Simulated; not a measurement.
# F4Cl4Sn4, r2SCAN: a self-consistent calculation at fixed positions

Program: an electronic-structure code (development build), plane waves with its own PAW datasets. The cell is a crystal's, with a point defect. It was generated, and needn't be a real material. It carries a charge of -1 e.

## Input

Lengths are in Å, energies in eV and positions fractional. Keys for the starting density, mixing and convergence are left out.

```yaml
crystal:
  lattice:
    - [6.274578, -0.002879, 0.001638]
    - [-0.002051, 4.469426, 0.00152]
    - [0.00271, 0.003529, 10.355058]
  atoms:
    - { symbol: F, position: [0.406086, 0.254741, 0.519157] }
    - { symbol: Cl, position: [0.09439, 0.762319, 0.020168] }
    - { symbol: F, position: [0.899129, 0.244368, 0.984652] }
    - { symbol: F, position: [0.605229, 0.748217, 0.478378] }
    - { symbol: Cl, position: [0.398098, 0.248429, 0.862882] }
    - { symbol: Cl, position: [0.119604, 0.743629, 0.364434] }
    - { symbol: F, position: [0.898983, 0.248454, 0.637445] }
    - { symbol: Cl, position: [0.607362, 0.746713, 0.133607] }
    - { symbol: Sn, position: [0.199963, 0.252325, 0.082309] }
    - { symbol: Sn, position: [0.274126, 0.743578, 0.577591] }
    - { symbol: Sn, position: [0.705889, 0.251624, 0.419011] }
    - { symbol: Sn, position: [0.79003, 0.738253, 0.914911] }
kpoints:
  mp_grid: { grid: [3, 4, 2], shift: [0.0, 0.0, 0.0] }
magnetization:
  spin_polarized: false
scf:
  occupations: { method: fermi_dirac }
  lower_state_search: "off"
hamiltonian:
  pseudopotentials: { kind: paw }
  xc: r2scan
total_charge: -1
basis:
  ecutwfc: 500
```

## Result

- Free energy: -31727.1284 eV per cell, -2643.9274 eV per atom (its zero depends on the PAW datasets)
- Energy extrapolated to zero smearing: -31727.0506 eV per cell
- Valence electrons: 113
- k-points at the start of the run: 14
- Spin: not polarised

Electrons near each atom are the smooth valence density's integral over a sphere (radii in Å: F 0.96, Cl 1.28, Sn 1.40). The spheres may overlap, only waves up to 11 Å⁻¹ are summed, and the values aren't ionic charges.

| Atom | Electrons |
|---|---|
| F 1 | 6.74 |
| Cl 2 | 6.61 |
| F 3 | 6.76 |
| F 4 | 6.72 |
| Cl 5 | 6.23 |
| Cl 6 | 6.26 |
| F 7 | 6.63 |
| Cl 8 | 6.24 |
| Sn 9 | 12.29 |
| Sn 10 | 12.00 |
| Sn 11 | 11.94 |
| Sn 12 | 12.25 |

Long-wave Fourier components of the smooth valence density, as the integral over the cell of the density times exp(-iG·r), in electrons:

| h k l | d, Å | Re | Im |
|---|---|---|---|
| 0 0 1 | 10.355 | -0.74 | 0.10 |
| 1 0 0 | 6.275 | 1.38 | 1.00 |
| 1 0 1 | 5.367 | 16.7 | 2.17 |
| 1 0 -1 | 5.365 | 18.5 | -0.22 |
| 0 0 2 | 5.178 | 43.8 | -0.59 |
| 0 1 0 | 4.469 | -1.29 | -2.62 |
| 0 1 1 | 4.104 | -0.60 | -0.83 |
| 0 1 -1 | 4.103 | 1.72 | -0.49 |
| 1 0 2 | 3.994 | -23.8 | -2.65 |
| 1 0 -2 | 3.993 | 22.2 | 3.85 |
| 1 -1 0 | 3.642 | 0.13 | 1.80 |
| 1 1 0 | 3.639 | 0.81 | -2.17 |
| 0 0 3 | 3.452 | -1.24 | 0.30 |
| 1 -1 -1 | 3.436 | 25.1 | 1.38 |

This state isn't known to be the ground state.
